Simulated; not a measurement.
# HfSi, r2SCAN: a self-consistent calculation at fixed positions

Program: an electronic-structure code (development build), plane waves with its own PAW datasets. The cell is a known structure type with other elements put in, at an estimated volume, with no exact symmetry. It was generated, and needn't be a real material.

## Input

Lengths are in Å, energies in eV and positions fractional. Keys for the starting density, mixing and convergence are left out.

```yaml
crystal:
  lattice:
    - [-0.0020118, 2.55200778, 2.55359689]
    - [2.55216729, -0.00120927, 2.55279436]
    - [2.55262488, 2.55166285, -0.00166686]
  atoms:
    - { symbol: Hf, position: [0.994499, 0.991578, 0.970203] }
    - { symbol: Si, position: [0.518023, 0.502456, 0.546761] }
kpoints:
  mp_grid: { grid: [6, 6, 6], shift: [0.0, 0.0, 0.0] }
magnetization:
  spin_polarized: false
scf:
  occupations: { method: fermi_dirac }
  lower_state_search: "off"
hamiltonian:
  pseudopotentials: { kind: paw }
  xc: r2scan
basis:
  ecutwfc: 500
```

## Result

- Free energy: -16372.1141 eV per cell, -8186.0570 eV per atom (its zero depends on the PAW datasets)
- Energy extrapolated to zero smearing: -16372.1068 eV per cell
- Valence electrons: 30
- k-points at the start of the run: 112
- Spin: not polarised

Electrons near each atom are the smooth valence density's integral over a sphere (radii in Å: Hf 1.40, Si 1.40). The spheres may overlap, only waves up to 11 Å⁻¹ are summed, and the values aren't ionic charges.

| Atom | Electrons |
|---|---|
| Hf 1 | 24.41 |
| Si 2 | 4.11 |

Long-wave Fourier components of the smooth valence density, as its integral over the cell times exp(-iG·r), in electrons:

| h k l | d, Å | Re | Im |
|---|---|---|---|
| 1 0 0 | 2.950 | 16.1 | 0.73 |
| 0 0 1 | 2.949 | 15.9 | 3.56 |
| 0 1 0 | 2.948 | 16.1 | 0.93 |
| 1 1 1 | 2.946 | 15.6 | 5.18 |
| 1 1 0 | 2.554 | 16.0 | 1.26 |
| 0 1 1 | 2.553 | 15.6 | 3.45 |
| 1 0 1 | 2.552 | 15.6 | 3.10 |
| 1 0 -1 | 1.807 | 10.4 | -1.63 |
| 1 -1 0 | 1.806 | 10.5 | -0.18 |
| 0 1 -1 | 1.806 | 10.4 | -1.44 |
| 2 1 1 | 1.805 | 10.0 | 3.27 |
| 1 2 1 | 1.805 | 9.98 | 3.45 |
| 1 1 2 | 1.805 | 9.44 | 4.78 |
| 1 1 -1 | 1.540 | 8.46 | -0.83 |

This state isn't known to be the ground state.
